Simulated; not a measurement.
# Ir2PrSi2, r2SCAN: a self-consistent calculation at fixed positions

Program: an electronic-structure code (development build), plane waves with its own PAW datasets. The cell is a known structure type with other elements put in, at an estimated volume. It was generated, and needn't be a real material.

## Input

Lengths are in Å, energies in eV and positions fractional. Keys for the starting density, mixing and convergence are left out.

```yaml
crystal:
  lattice:
    - [0.0, 4.165105, 0.0]
    - [4.165105, 0.0, 0.0]
    - [2.082553, 2.082553, -4.895928]
  atoms:
    - { symbol: Ir, position: [0.75, 0.25, 0.5] }
    - { symbol: Ir, position: [0.25, 0.75, 0.5] }
    - { symbol: Pr, position: [0.0, 0.0, 0.0] }
    - { symbol: Si, position: [0.375, 0.375, 0.25] }
    - { symbol: Si, position: [0.625, 0.625, 0.75] }
kpoints:
  mp_grid: { grid: [5, 5, 4], shift: [0.5, 0.5, 0.0] }
magnetization:
  spin_polarized: false
scf:
  occupations: { method: fermi_dirac }
  lower_state_search: standard
hamiltonian:
  pseudopotentials: { kind: paw }
  xc: r2scan
basis:
  ecutwfc: 500
```

## Result

- Free energy: -32128.7359 eV per cell, -6425.7472 eV per atom (its zero depends on the PAW datasets)
- Energy extrapolated to zero smearing: -32128.6036 eV per cell
- Valence electrons: 55
- k-points at the start of the run: 33
- Spin: not polarised

Electrons near each atom are the smooth valence density's integral over a sphere (radii in Å: Ir 1.40, Pr 1.40, Si 1.40). The spheres may overlap, only waves up to 11 Å⁻¹ are summed, and the values aren't ionic charges.

| Atom | Electrons |
|---|---|
| Ir 1 | 16.25 |
| Ir 2 | 16.25 |
| Pr 3 | 10.43 |
| Si 4 | 3.99 |
| Si 5 | 3.99 |

Long-wave Fourier components of the smooth valence density, as its integral over the cell times exp(-iG·r), in electrons:

| h k l | d, Å | Re | Im |
|---|---|---|---|
| 0 0 1 | 4.896 | -18.4 | 0.00 |
| 0 1 0 | 3.833 | 4.87 | 0.00 |
| 0 1 1 | 3.833 | 4.87 | 0.00 |
| 1 0 0 | 3.833 | 4.87 | 0.00 |
| 1 0 1 | 3.833 | 4.87 | 0.00 |
| 1 -1 0 | 2.945 | -12.3 | 0.00 |
| 1 1 1 | 2.945 | -12.3 | 0.00 |
| 0 1 2 | 2.569 | 5.16 | 0.00 |
| 0 1 -1 | 2.569 | 5.16 | 0.00 |
| 1 0 2 | 2.569 | 5.16 | 0.00 |
| 1 0 -1 | 2.569 | 5.16 | 0.00 |
| 1 -1 1 | 2.524 | 20.5 | 0.00 |
| 1 -1 -1 | 2.524 | 20.5 | 0.00 |
| 1 1 0 | 2.524 | 20.5 | 0.00 |

This state isn't known to be the ground state.
